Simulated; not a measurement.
# BiS, r2SCAN with spin-orbit coupling: a self-consistent calculation at fixed positions

Program: an electronic-structure code (development build), plane waves with its own PAW datasets. The cell is a known structure type with other elements put in, then strained and with its atoms displaced. It was generated, and needn't be a real material.

## Input

Lengths are in Å, energies in eV and positions fractional. Keys for the starting density, mixing and convergence are left out.

```yaml
crystal:
  lattice:
    - [-0.056704, 2.953581, 2.826227]
    - [2.889397, -0.064312, 2.833834]
    - [2.89642, 2.968211, -0.071334]
  atoms:
    - { symbol: Bi, position: [0.019222, 0.989088, 0.000586] }
    - { symbol: S, position: [0.507707, 0.473823, 0.504611] }
kpoints:
  mp_grid: { grid: [5, 5, 5], shift: [0.0, 0.5, 0.0] }
magnetization:
  noncollinear: true
  spin_orbit: true
scf:
  occupations: { method: fermi_dirac, width: 0.0874 }
hamiltonian:
  pseudopotentials: { kind: paw_fr }
  xc: r2scan
basis:
  ecutwfc: 500
```

## Result

- Free energy: -13283.1056 eV per cell, -6641.5528 eV per atom (its zero depends on the PAW datasets)
- Energy extrapolated to zero smearing: -13283.0955 eV per cell
- Valence electrons: 21
- k-points at the start of the run: 63
- Spin: spinor wavefunctions, with every site's spin moment under 0.01 μB

Electrons near each atom are the smooth valence density's integral over a sphere (radii in Å: Bi 1.40, S 1.32). The spheres may overlap, only waves up to 11 Å⁻¹ are summed, and the values aren't ionic charges.

| Atom | Electrons |
|---|---|
| Bi 1 | 12.74 |
| S 2 | 5.24 |

Long-wave Fourier components of the smooth valence density, as its integral over the cell times exp(-iG·r), in electrons:

| h k l | d, Å | Re | Im |
|---|---|---|---|
| 0 0 1 | 3.414 | 5.74 | 0.06 |
| 0 1 0 | 3.401 | 5.76 | 0.10 |
| 1 0 0 | 3.391 | 5.65 | -0.91 |
| 1 1 1 | 3.304 | 5.61 | -0.74 |
| 1 0 1 | 2.992 | 10.4 | -1.17 |
| 0 1 1 | 2.920 | 10.1 | 0.84 |
| 1 1 0 | 2.864 | 9.92 | -0.10 |
| 1 -1 0 | 2.108 | 5.73 | -1.12 |
| 0 1 -1 | 2.098 | 5.75 | 0.54 |
| 1 1 2 | 2.072 | 5.60 | -0.23 |
| 1 0 -1 | 2.068 | 5.57 | -0.56 |
| 2 1 1 | 2.041 | 5.35 | -0.77 |
| 1 2 1 | 2.022 | 5.28 | 0.26 |
| 1 -1 1 | 1.812 | 3.14 | -0.58 |

This state isn't known to be the ground state.
